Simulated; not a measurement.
# Cr4Ni2, LDA: a self-consistent calculation at fixed positions

Program: an electronic-structure code (development build), plane waves with its own PAW datasets. The cell is a known structure type with other elements put in, at an estimated volume. It was generated, and needn't be a real material.

## Input

Lengths are in Å, energies in eV and positions fractional. Keys for the starting density, mixing and convergence are left out.

```yaml
crystal:
  lattice:
    - [0.0, 3.32626376, 3.32626376]
    - [3.32626376, 0.0, 3.32626376]
    - [3.32626376, 3.32626376, 0.0]
  atoms:
    - { symbol: Cr, position: [0.625, 0.625, 0.625], spin: 3, spin_axis: [0.29829, -0.5903, -0.75005] }
    - { symbol: Cr, position: [0.125, 0.625, 0.625], spin: 3, spin_axis: [0.90057, -0.29197, 0.32207] }
    - { symbol: Cr, position: [0.625, 0.625, 0.125], spin: 3, spin_axis: [0.19338, -0.97649, 0.09527] }
    - { symbol: Cr, position: [0.625, 0.125, 0.625], spin: 3, spin_axis: [-0.43393, -0.81407, -0.38599] }
    - { symbol: Ni, position: [0.0, 0.0, 0.0], spin: 2, spin_axis: [0.18086, -0.57471, -0.79812] }
    - { symbol: Ni, position: [0.25, 0.25, 0.25], spin: 2, spin_axis: [-0.88336, -0.37206, 0.28503] }
kpoints:
  mp_grid: { grid: [5, 5, 5], shift: [0.0, 0.0, 0.0] }
magnetization:
  noncollinear: true
  spin_orbit: false
scf:
  occupations: { method: cold, width: 0.051 }
hamiltonian:
  pseudopotentials: { kind: paw }
  xc: lda
basis:
  ecutwfc: 420
```

## Result

- Free energy: -24836.8795 eV per cell, -4139.4799 eV per atom (its zero depends on the PAW datasets)
- Energy extrapolated to zero smearing: -24836.8797 eV per cell
- Valence electrons: 92
- k-points at the start of the run: 125
- Spin: spinor wavefunctions, with every site's spin moment under 0.01 μB

Electrons near each atom are the smooth valence density's integral over a sphere (radii in Å: Cr 1.40, Ni 1.38). The spheres may overlap, only waves up to 11 Å⁻¹ are summed, and the values aren't ionic charges.

| Atom | Electrons |
|---|---|
| Cr 1 | 14.01 |
| Cr 2 | 14.01 |
| Cr 3 | 14.01 |
| Cr 4 | 14.01 |
| Ni 5 | 17.54 |
| Ni 6 | 17.54 |

Long-wave Fourier components of the smooth valence density, as its integral over the cell times exp(-iG·r), in electrons:

| h k l | d, Å | Re | Im |
|---|---|---|---|
| 0 0 1 | 3.841 | -0.28 | 0.28 |
| 0 1 0 | 3.841 | -0.28 | 0.28 |
| 1 0 0 | 3.841 | -0.28 | 0.28 |
| 1 1 1 | 3.841 | -0.28 | -0.28 |
| 1 2 1 | 2.352 | 23.8 | 0.00 |
| 2 1 1 | 2.352 | 23.8 | 0.00 |
| 0 1 -1 | 2.352 | 23.8 | 0.00 |
| 1 0 -1 | 2.352 | 23.8 | 0.00 |
| 1 1 2 | 2.352 | 23.8 | 0.00 |
| 1 -1 0 | 2.352 | 23.8 | 0.00 |
| 0 1 2 | 2.006 | 19.7 | 19.7 |
| 0 2 1 | 2.006 | 19.7 | 19.7 |
| 1 0 2 | 2.006 | 19.7 | 19.7 |
| 1 1 -1 | 2.006 | 19.7 | -19.7 |

This state isn't known to be the ground state.
